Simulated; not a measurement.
# Fe2Cl2O2, PBE with spin-orbit coupling: a self-consistent calculation at fixed positions

Program: an electronic-structure code (development build), plane waves with its own PAW datasets. The cell is a known structure type with other elements put in, at an estimated volume. It was generated, and needn't be a real material.

## Input

Lengths are in Å, energies in eV and positions fractional. Keys for the starting density, mixing and convergence are left out.

```yaml
crystal:
  lattice:
    - [3.727887, 0.0, 0.0]
    - [0.0, 3.254504, 0.0]
    - [0.0, 0.0, 7.800949]
  atoms:
    - { symbol: Fe, position: [0.0, 0.5, 0.1148], spin: 4, spin_axis: [0.0, 0.0, 1.0] }
    - { symbol: Fe, position: [0.5, 0.0, 0.8852], spin: -4, spin_axis: [0.0, 0.0, 1.0] }
    - { symbol: Cl, position: [0.0, 0.0, 0.3279] }
    - { symbol: Cl, position: [0.5, 0.5, 0.6721] }
    - { symbol: O, position: [0.0, 0.0, 0.9542] }
    - { symbol: O, position: [0.5, 0.5, 0.0458] }
kpoints:
  mp_grid: { grid: [5, 6, 3], shift: [0.5, 0.0, 0.0] }
magnetization:
  noncollinear: true
  spin_orbit: true
scf:
  occupations: { method: cold, width: 0.0355 }
hamiltonian:
  pseudopotentials: { kind: paw_fr }
  xc: pbe
basis:
  ecutwfc: 420
```

## Result

- Free energy: -12255.9473 eV per cell, -2042.6579 eV per atom (its zero depends on the PAW datasets)
- Energy extrapolated to zero smearing: -12255.9476 eV per cell
- Valence electrons: 58
- k-points at the start of the run: 28
- Spin: spinor wavefunctions
- Total spin moment of the cell: about (0.0, 0.0, 0.0) μB

Electrons near each atom are the smooth valence density's integral over a sphere (radii in Å: Fe 1.40, Cl 1.28, O 0.95). The spheres may overlap, only waves up to 11 Å⁻¹ are summed, and the values aren't ionic charges. The spin moments are the program's own, under a smooth weight round each atom that overlaps its neighbours', so an atom can show some of a neighbour's spin and they needn't add up to the total.

| Atom | Electrons | Spin moment (x, y, z), μB |
|---|---|---|
| Fe 1 | 15.92 | 0.00, 0.00, 3.53 |
| Fe 2 | 15.92 | 0.00, 0.00, -3.53 |
| Cl 3 | 6.25 | 0.00, 0.00, 0.25 |
| Cl 4 | 6.25 | 0.00, 0.00, -0.25 |
| O 5 | 5.73 | 0.00, 0.00, -0.15 |
| O 6 | 5.73 | 0.00, 0.00, 0.15 |

Long-wave Fourier components of the smooth valence density, as its integral over the cell times exp(-iG·r), in electrons:

| h k l | d, Å | Re | Im |
|---|---|---|---|
| 0 0 1 | 7.801 | 27.5 | 0.00 |
| 0 0 2 | 3.901 | 6.46 | 0.00 |
| 1 0 1 | 3.364 | 0.00 | -20.1 |
| 1 0 -1 | 3.364 | 0.00 | 20.1 |
| 0 1 1 | 3.004 | 0.00 | 11.1 |
| 0 1 -1 | 3.004 | 0.00 | -11.1 |
| 1 0 2 | 2.695 | 0.00 | -11.6 |
| 1 0 -2 | 2.695 | 0.00 | 11.6 |
| 0 0 3 | 2.600 | -0.80 | 0.00 |
| 0 1 2 | 2.499 | 0.00 | 28.3 |
| 0 1 -2 | 2.499 | 0.00 | -28.3 |
| 1 1 0 | 2.452 | -7.25 | 0.00 |
| 1 -1 0 | 2.452 | -7.25 | 0.00 |
| 1 1 1 | 2.339 | -9.40 | 0.00 |

This state isn't known to be the ground state.
